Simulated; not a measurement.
# S6As2Hg2, RPBE with spin-orbit coupling: a self-consistent calculation at fixed positions

Program: an electronic-structure code (development build), plane waves with its own PAW datasets. The cell is a known structure type with other elements put in, then strained and with its atoms displaced. It was generated, and needn't be a real material.

## Input

Lengths are in Å, energies in eV and positions fractional. Keys for the starting density, mixing and convergence are left out.

```yaml
crystal:
  lattice:
    - [6.314651, 0.058269, 0.131256]
    - [-3.029805, 5.388324, -0.218777]
    - [-1.826611, -2.142781, 6.752567]
  atoms:
    - { symbol: S, position: [0.046295, 0.32492, 0.172966] }
    - { symbol: S, position: [0.927538, 0.652619, 0.803937] }
    - { symbol: S, position: [0.278042, 0.284826, 0.749916] }
    - { symbol: S, position: [0.686592, 0.715759, 0.259412] }
    - { symbol: S, position: [0.497914, 0.131203, 0.277841] }
    - { symbol: S, position: [0.510743, 0.846701, 0.725329] }
    - { symbol: As, position: [0.447606, 0.446765, 0.344725] }
    - { symbol: As, position: [0.558141, 0.596153, 0.700913] }
    - { symbol: Hg, position: [0.888202, 0.267038, 0.665156] }
    - { symbol: Hg, position: [0.099922, 0.764338, 0.347828] }
kpoints:
  mp_grid: { grid: [4, 4, 3], shift: [0.5, 0.5, 0.0] }
magnetization:
  noncollinear: true
  spin_orbit: true
scf:
  occupations: { method: fermi_dirac }
hamiltonian:
  pseudopotentials: { kind: paw_fr }
  xc: rpbe
basis:
  ecutwfc: 420
```

## Result

- Free energy: -42889.3885 eV per cell, -4288.9389 eV per atom (its zero depends on the PAW datasets)
- Energy extrapolated to zero smearing: -42889.3884 eV per cell
- Valence electrons: 106
- k-points at the start of the run: 24
- Spin: spinor wavefunctions, with every site's spin moment under 0.01 μB

Electrons near each atom are the smooth valence density's integral over a sphere (radii in Å: S 1.32, As 1.40, Hg 1.40). The spheres may overlap, only waves up to 11 Å⁻¹ are summed, and the values aren't ionic charges.

| Atom | Electrons |
|---|---|
| S 1 | 5.27 |
| S 2 | 5.53 |
| S 3 | 5.59 |
| S 4 | 5.70 |
| S 5 | 5.37 |
| S 6 | 6.42 |
| As 7 | 14.93 |
| As 8 | 15.67 |
| Hg 9 | 18.70 |
| Hg 10 | 18.54 |

Long-wave Fourier components of the smooth valence density, as its integral over the cell times exp(-iG·r), in electrons:

| h k l | d, Å | Re | Im |
|---|---|---|---|
| 0 0 1 | 6.725 | -29.0 | 2.72 |
| 1 -1 0 | 5.377 | 6.58 | 1.67 |
| 1 0 0 | 5.157 | -0.81 | 2.01 |
| 0 1 0 | 5.122 | -23.6 | 3.08 |
| 1 0 -1 | 5.075 | 20.7 | 1.32 |
| 0 1 -1 | 4.922 | -5.05 | 1.98 |
| 1 -1 -1 | 4.274 | 21.5 | 3.14 |
| 1 -1 1 | 4.129 | -21.0 | 0.61 |
| 0 1 1 | 3.554 | 17.3 | -4.71 |
| 1 0 1 | 3.522 | -16.8 | 0.08 |
| 1 0 -2 | 3.445 | -11.9 | -0.70 |
| 0 0 2 | 3.363 | -39.8 | 4.48 |
| 0 1 -2 | 3.358 | 31.4 | -0.73 |
| 1 1 -1 | 3.176 | -45.1 | 1.14 |

This state isn't known to be the ground state.
